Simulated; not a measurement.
# N4B2Li6, r2SCAN: a self-consistent calculation at fixed positions

Program: an electronic-structure code (development build), plane waves with its own PAW datasets. The cell is strained, with displaced atoms. It was generated, and needn't be a real material.

## Input

Lengths are in Å, energies in eV and positions fractional. Keys for the starting density, mixing and convergence are left out.

```yaml
crystal:
  lattice:
    - [4.643695, 0.011965, -0.050465]
    - [0.011965, 4.684721, -0.005083]
    - [-0.057156, -0.005757, 5.300026]
  atoms:
    - { symbol: "N", position: [0.192069, 0.230495, 0.989736] }
    - { symbol: "N", position: [0.283808, 0.732334, 0.504983] }
    - { symbol: "N", position: [0.760775, 0.780281, 0.002249] }
    - { symbol: "N", position: [0.717961, 0.315758, 0.513562] }
    - { symbol: B, position: [0.996345, 0.005679, 0.998864] }
    - { symbol: B, position: [0.502152, 0.468563, 0.504894] }
    - { symbol: Li, position: [0.010509, 0.013938, 0.493555] }
    - { symbol: Li, position: [0.497598, 0.49822, 0.996888] }
    - { symbol: Li, position: [0.044089, 0.497183, 0.266148] }
    - { symbol: Li, position: [0.984145, 0.513232, 0.77181] }
    - { symbol: Li, position: [0.455293, 0.964237, 0.260689] }
    - { symbol: Li, position: [0.518951, 0.005302, 0.770961] }
kpoints:
  mp_grid: { grid: [4, 4, 4], shift: [0.5, 0.5, 0.5] }
magnetization:
  spin_polarized: false
scf:
  occupations: { method: fermi_dirac }
  lower_state_search: "off"
hamiltonian:
  pseudopotentials: { kind: paw }
  xc: r2scan
basis:
  ecutwfc: 500
```

## Result

- Free energy: -3092.1326 eV per cell, -257.6777 eV per atom (its zero depends on the PAW datasets)
- Energy extrapolated to zero smearing: -3092.1326 eV per cell
- Valence electrons: 44
- k-points at the start of the run: 32
- Spin: not polarised

Electrons near each atom are the smooth valence density's integral over a sphere (radii in Å: N 1.02, B 1.15, Li 1.40). The spheres may overlap, only waves up to 11 Å⁻¹ are summed, and the values aren't ionic charges.

| Atom | Electrons |
|---|---|
| N 1 | 5.09 |
| N 2 | 4.93 |
| N 3 | 4.97 |
| N 4 | 5.27 |
| B 5 | 3.67 |
| B 6 | 4.18 |
| Li 7 | 3.44 |
| Li 8 | 3.59 |
| Li 9 | 3.34 |
| Li 10 | 3.47 |
| Li 11 | 3.36 |
| Li 12 | 3.34 |

Long-wave Fourier components of the smooth valence density, as its integral over the cell times exp(-iG·r), in electrons:

| h k l | d, Å | Re | Im |
|---|---|---|---|
| 0 0 1 | 5.299 | 0.21 | 0.79 |
| 0 1 0 | 4.685 | -0.95 | 0.32 |
| 1 0 0 | 4.643 | 0.05 | -0.57 |
| 1 0 -1 | 3.530 | 3.81 | 0.69 |
| 0 1 -1 | 3.513 | 1.53 | 0.23 |
| 0 1 1 | 3.506 | 3.17 | -0.23 |
| 1 0 1 | 3.455 | 0.77 | 0.37 |
| 1 1 0 | 3.306 | -0.52 | -2.22 |
| 1 -1 0 | 3.289 | -0.48 | 0.45 |
| 1 1 -1 | 2.826 | -12.7 | 0.48 |
| 1 -1 -1 | 2.812 | 11.8 | 2.55 |
| 1 1 1 | 2.784 | -13.5 | 0.42 |
| 1 -1 1 | 2.777 | 13.0 | 2.15 |
| 0 0 2 | 2.650 | 11.1 | 1.28 |

This state isn't known to be the ground state.
